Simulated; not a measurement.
# Hg2P2O8Li2, r2SCAN: a self-consistent calculation at fixed positions

Program: an electronic-structure code (development build), plane waves with its own PAW datasets. The cell is strained, with displaced atoms. It was generated, and needn't be a real material.

## Input

Lengths are in Å, energies in eV and positions fractional. Keys for the starting density, mixing and convergence are left out.

```yaml
crystal:
  lattice:
    - [4.658559, -0.002754, 0.032941]
    - [-0.002754, 4.541094, 0.048764]
    - [0.057724, 0.085451, 8.003387]
  atoms:
    - { symbol: Hg, position: [0.495521, 0.001849, 0.163951] }
    - { symbol: Hg, position: [0.010571, 0.496563, 0.840008] }
    - { symbol: P, position: [0.010604, 0.501727, 0.240227] }
    - { symbol: P, position: [0.513508, 0.998022, 0.733517] }
    - { symbol: O, position: [0.181499, 0.326524, 0.146356] }
    - { symbol: O, position: [0.318423, 0.81695, 0.861459] }
    - { symbol: O, position: [0.810754, 0.683307, 0.144577] }
    - { symbol: O, position: [0.692149, 0.196167, 0.863141] }
    - { symbol: O, position: [0.202097, 0.687805, 0.369946] }
    - { symbol: O, position: [0.704994, 0.809162, 0.637834] }
    - { symbol: O, position: [0.79593, 0.297165, 0.371789] }
    - { symbol: O, position: [0.289123, 0.192981, 0.627301] }
    - { symbol: Li, position: [0.507288, 0.502275, 0.508822] }
    - { symbol: Li, position: [0.001621, 0.991941, 0.493021] }
kpoints:
  mp_grid: { grid: [4, 4, 3], shift: [0.0, 0.5, 0.0] }
magnetization:
  spin_polarized: false
scf:
  occupations: { method: methfessel_paxton, width: 0.0141 }
  lower_state_search: "off"
hamiltonian:
  pseudopotentials: { kind: paw }
  xc: r2scan
basis:
  ecutwfc: 500
```

## Result

- Free energy: -34136.9957 eV per cell, -2438.3568 eV per atom (its zero depends on the PAW datasets)
- Energy extrapolated to zero smearing: -34136.9957 eV per cell
- Valence electrons: 104
- k-points at the start of the run: 24
- Spin: not polarised

Electrons near each atom are the smooth valence density's integral over a sphere (radii in Å: Hg 1.40, P 1.39, O 0.95, Li 1.40). The spheres may overlap, only waves up to 11 Å⁻¹ are summed, and the values aren't ionic charges.

| Atom | Electrons |
|---|---|
| Hg 1 | 18.49 |
| Hg 2 | 18.60 |
| P 3 | 10.22 |
| P 4 | 9.27 |
| O 5 | 6.15 |
| O 6 | 5.89 |
| O 7 | 6.02 |
| O 8 | 5.85 |
| O 9 | 5.83 |
| O 10 | 6.01 |
| O 11 | 5.78 |
| O 12 | 5.84 |
| Li 13 | 3.54 |
| Li 14 | 3.67 |

Long-wave Fourier components of the smooth valence density, as its integral over the cell times exp(-iG·r), in electrons:

| h k l | d, Å | Re | Im |
|---|---|---|---|
| 0 0 1 | 8.001 | 12.6 | -0.45 |
| 1 0 0 | 4.658 | 0.43 | -1.17 |
| 0 1 0 | 4.540 | -0.51 | -0.57 |
| 1 0 1 | 4.051 | 0.25 | 9.56 |
| 1 0 -1 | 4.001 | 0.41 | -10.3 |
| 0 0 2 | 4.001 | -19.7 | -0.12 |
| 0 1 1 | 3.986 | -1.07 | -9.00 |
| 0 1 -1 | 3.913 | -1.05 | 9.05 |
| 1 -1 0 | 3.254 | -31.0 | 1.58 |
| 1 1 0 | 3.249 | -30.6 | 0.45 |
| 1 0 2 | 3.057 | 0.61 | 21.4 |
| 1 1 1 | 3.037 | -17.0 | -0.04 |
| 0 1 2 | 3.034 | 0.29 | -21.8 |
| 1 -1 -1 | 3.020 | -16.7 | -0.50 |

This state isn't known to be the ground state.
